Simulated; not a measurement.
# KYNi2O5, PBEsol +U: a self-consistent calculation at fixed positions

Program: an electronic-structure code (development build), plane waves with its own PAW datasets. The cell is a known structure type with other elements put in, then strained and with its atoms displaced. It was generated, and needn't be a real material.

## Input

Lengths are in Å, energies in eV and positions fractional. Keys for the starting density, mixing and convergence are left out.

```yaml
crystal:
  lattice:
    - [3.851396, -0.008344, 0.001473]
    - [-0.008344, 3.889927, -0.035515]
    - [0.00284, -0.068457, 7.480665]
  atoms:
    - { symbol: K, position: [0.97548, 0.060378, 0.055008] }
    - { symbol: "Y", position: [0.993012, 0.988893, 0.505179] }
    - { symbol: Ni, position: [0.555486, 0.527219, 0.246886] }
    - { symbol: Ni, position: [0.423661, 0.572515, 0.740336] }
    - { symbol: O, position: [0.512413, 0.529893, 0.997879] }
    - { symbol: O, position: [0.020947, 0.550792, 0.298205] }
    - { symbol: O, position: [0.495362, 0.020298, 0.317117] }
    - { symbol: O, position: [0.964144, 0.481101, 0.679085] }
    - { symbol: O, position: [0.432932, 0.933377, 0.664888] }
kpoints:
  mp_grid: { grid: [5, 5, 3], shift: [0.5, 0.0, 0.0] }
magnetization:
  spin_polarized: true
scf:
  occupations: { method: gaussian, width: 0.0496 }
hamiltonian:
  pseudopotentials: { kind: paw }
  xc: pbesol
  hubbard:
    projectors: all-electron-ortho-atomic
    sites: [{ species: Ni, l: d, u: 2.12, j: 0.95 }]
    double_counting: amf
basis:
  ecutwfc: 420
```

## Result

- Free energy: -19725.7836 eV per cell, -2191.7537 eV per atom (its zero depends on the PAW datasets)
- Energy extrapolated to zero smearing: -19725.7827 eV per cell
- Valence electrons: 86
- k-points at the start of the run: 38
- Spin: collinear
- Total spin moment of the cell: about 0.0 μB

Electrons near each atom are the smooth valence density's integral over a sphere (radii in Å: K 1.40, Y 1.40, Ni 1.38, O 0.95). The spheres may overlap, only waves up to 11 Å⁻¹ are summed, and the values aren't ionic charges. The spin moments are the program's own, from other spheres that don't overlap.

| Atom | Electrons | Spin moment, μB |
|---|---|---|
| K 1 | 7.95 | 0.00 |
| Y 2 | 9.11 | 0.00 |
| Ni 3 | 18.14 | -0.82 |
| Ni 4 | 19.08 | 0.57 |
| O 5 | 5.55 | 0.13 |
| O 6 | 5.66 | -0.01 |
| O 7 | 5.61 | -0.01 |
| O 8 | 5.63 | 0.04 |
| O 9 | 5.95 | 0.07 |

Long-wave Fourier components of the smooth valence density, as its integral over the cell times exp(-iG·r), in electrons:

| h k l | d, Å | Re | Im |
|---|---|---|---|
| 0 0 1 | 7.480 | -6.28 | -3.01 |
| 0 1 0 | 3.889 | -20.6 | 10.6 |
| 1 0 0 | 3.851 | -18.9 | -1.89 |
| 0 0 2 | 3.740 | -26.0 | -8.19 |
| 0 1 -1 | 3.477 | -1.33 | -1.85 |
| 0 1 1 | 3.425 | -11.0 | -3.73 |
| 1 0 1 | 3.425 | 7.29 | 1.51 |
| 1 0 -1 | 3.423 | -16.0 | 2.91 |
| 1 -1 0 | 2.743 | 16.3 | 8.83 |
| 1 1 0 | 2.731 | 22.3 | -9.98 |
| 0 1 -2 | 2.721 | 28.6 | -8.65 |
| 1 0 2 | 2.684 | 25.2 | 1.33 |
| 1 0 -2 | 2.682 | 26.1 | 5.25 |
| 0 1 2 | 2.671 | 29.2 | -9.57 |

This state isn't known to be the ground state.
